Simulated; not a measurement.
# CaNaO3, r2SCAN: a self-consistent calculation at fixed positions

Program: an electronic-structure code (development build), plane waves with its own PAW datasets. The cell is a known structure type with other elements put in, at an estimated volume. It was generated, and needn't be a real material.

## Input

Lengths are in Å, energies in eV and positions fractional. Keys for the starting density, mixing and convergence are left out.

```yaml
crystal:
  lattice:
    - [4.123194, 0.0, 0.0]
    - [0.0, 4.123194, 0.0]
    - [0.0, 0.0, 4.123194]
  atoms:
    - { symbol: Ca, position: [0.0, 0.0, 0.0] }
    - { symbol: Na, position: [0.5, 0.5, 0.5] }
    - { symbol: O, position: [0.5, 0.5, 0.0] }
    - { symbol: O, position: [0.0, 0.5, 0.5] }
    - { symbol: O, position: [0.5, 0.0, 0.5] }
kpoints:
  mp_grid: { grid: [5, 5, 5], shift: [0.0, 0.0, 0.0] }
magnetization:
  spin_polarized: false
scf:
  occupations: { method: cold, width: 0.2518 }
  lower_state_search: "off"
hamiltonian:
  pseudopotentials: { kind: paw }
  xc: r2scan
basis:
  ecutwfc: 500
```

## Result

- Free energy: -5011.1416 eV per cell, -1002.2283 eV per atom (its zero depends on the PAW datasets)
- Energy extrapolated to zero smearing: -5011.1188 eV per cell
- Valence electrons: 37
- k-points at the start of the run: 10
- Spin: not polarised

Electrons near each atom are the smooth valence density's integral over a sphere (radii in Å: Ca 1.40, Na 1.40, O 0.95). The spheres may overlap, only waves up to 11 Å⁻¹ are summed, and the values aren't ionic charges.

| Atom | Electrons |
|---|---|
| Ca 1 | 8.16 |
| Na 2 | 9.36 |
| O 3 | 5.38 |
| O 4 | 5.38 |
| O 5 | 5.38 |

Long-wave Fourier components of the smooth valence density, as its integral over the cell times exp(-iG·r), in electrons:

| h k l | d, Å | Re | Im |
|---|---|---|---|
| 0 0 1 | 4.123 | -5.84 | 0.00 |
| 0 1 0 | 4.123 | -5.84 | 0.00 |
| 1 0 0 | 4.123 | -5.84 | 0.00 |
| 0 1 1 | 2.916 | 7.68 | 0.00 |
| 0 1 -1 | 2.916 | 7.68 | 0.00 |
| 1 0 1 | 2.916 | 7.68 | 0.00 |
| 1 0 -1 | 2.916 | 7.68 | 0.00 |
| 1 1 0 | 2.916 | 7.68 | 0.00 |
| 1 -1 0 | 2.916 | 7.68 | 0.00 |
| 1 1 1 | 2.381 | 9.39 | 0.00 |
| 1 1 -1 | 2.381 | 9.39 | 0.00 |
| 1 -1 1 | 2.381 | 9.39 | 0.00 |
| 1 -1 -1 | 2.381 | 9.39 | 0.00 |
| 0 0 2 | 2.062 | 18.4 | 0.00 |

This state isn't known to be the ground state.
